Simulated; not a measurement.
# RhLiO2, r2SCAN with spin-orbit coupling: a self-consistent calculation at fixed positions

Program: an electronic-structure code (development build), plane waves with its own PAW datasets. The cell is strained, with displaced atoms. It was generated, and needn't be a real material.

## Input

Lengths are in Å, energies in eV and positions fractional. Keys for the starting density, mixing and convergence are left out.

```yaml
crystal:
  lattice:
    - [2.948464, -0.013466, 0.019406]
    - [-1.485894, 2.570244, 0.010988]
    - [-1.447489, 0.898946, 4.66436]
  atoms:
    - { symbol: Rh, position: [0.058655, 0.022592, 0.010942], spin: 1, spin_axis: [-0.29149, 0.18103, 0.93929] }
    - { symbol: Li, position: [0.490272, 0.435168, 0.493732] }
    - { symbol: O, position: [0.263407, 0.744965, 0.748674] }
    - { symbol: O, position: [0.811749, 0.27083, 0.249314] }
kpoints:
  mp_grid: { grid: [7, 7, 4], shift: [0.0, 0.5, 0.0] }
magnetization:
  noncollinear: true
  spin_orbit: true
scf:
  occupations: { method: fermi_dirac }
hamiltonian:
  pseudopotentials: { kind: paw_fr }
  xc: r2scan
basis:
  ecutwfc: 500
```

## Result

- Free energy: -7750.8624 eV per cell, -1937.7156 eV per atom (its zero depends on the PAW datasets)
- Energy extrapolated to zero smearing: -7750.8624 eV per cell
- Valence electrons: 32
- k-points at the start of the run: 196
- Spin: spinor wavefunctions, with every site's spin moment under 0.01 μB

Electrons near each atom are the smooth valence density's integral over a sphere (radii in Å: Rh 1.40, Li 1.40, O 0.95). The spheres may overlap, only waves up to 11 Å⁻¹ are summed, and the values aren't ionic charges.

| Atom | Electrons |
|---|---|
| Rh 1 | 16.69 |
| Li 2 | 3.73 |
| O 3 | 5.72 |
| O 4 | 5.77 |

Long-wave Fourier components of the smooth valence density, as the integral over the cell of the density times exp(-iG·r), in electrons:

| h k l | d, Å | Re | Im |
|---|---|---|---|
| 0 0 1 | 4.666 | 11.3 | -1.01 |
| 1 -1 -1 | 2.522 | 6.85 | -0.68 |
| 0 1 0 | 2.514 | 6.76 | -1.93 |
| 1 0 0 | 2.513 | 7.88 | -3.64 |
| 0 1 1 | 2.420 | 2.43 | -0.75 |
| 1 -1 0 | 2.412 | 2.58 | -1.12 |
| 1 0 -1 | 2.377 | 2.62 | -0.69 |
| 0 0 2 | 2.333 | 2.62 | -1.12 |
| 1 0 1 | 2.078 | 14.0 | -4.29 |
| 1 -1 -2 | 2.066 | 14.5 | -2.48 |
| 0 1 -1 | 2.052 | 14.5 | -0.30 |
| 0 1 2 | 1.906 | 5.26 | -2.44 |
| 1 -1 1 | 1.895 | 5.00 | -1.45 |
| 1 0 -2 | 1.865 | 3.68 | -1.17 |

This state isn't known to be the ground state.
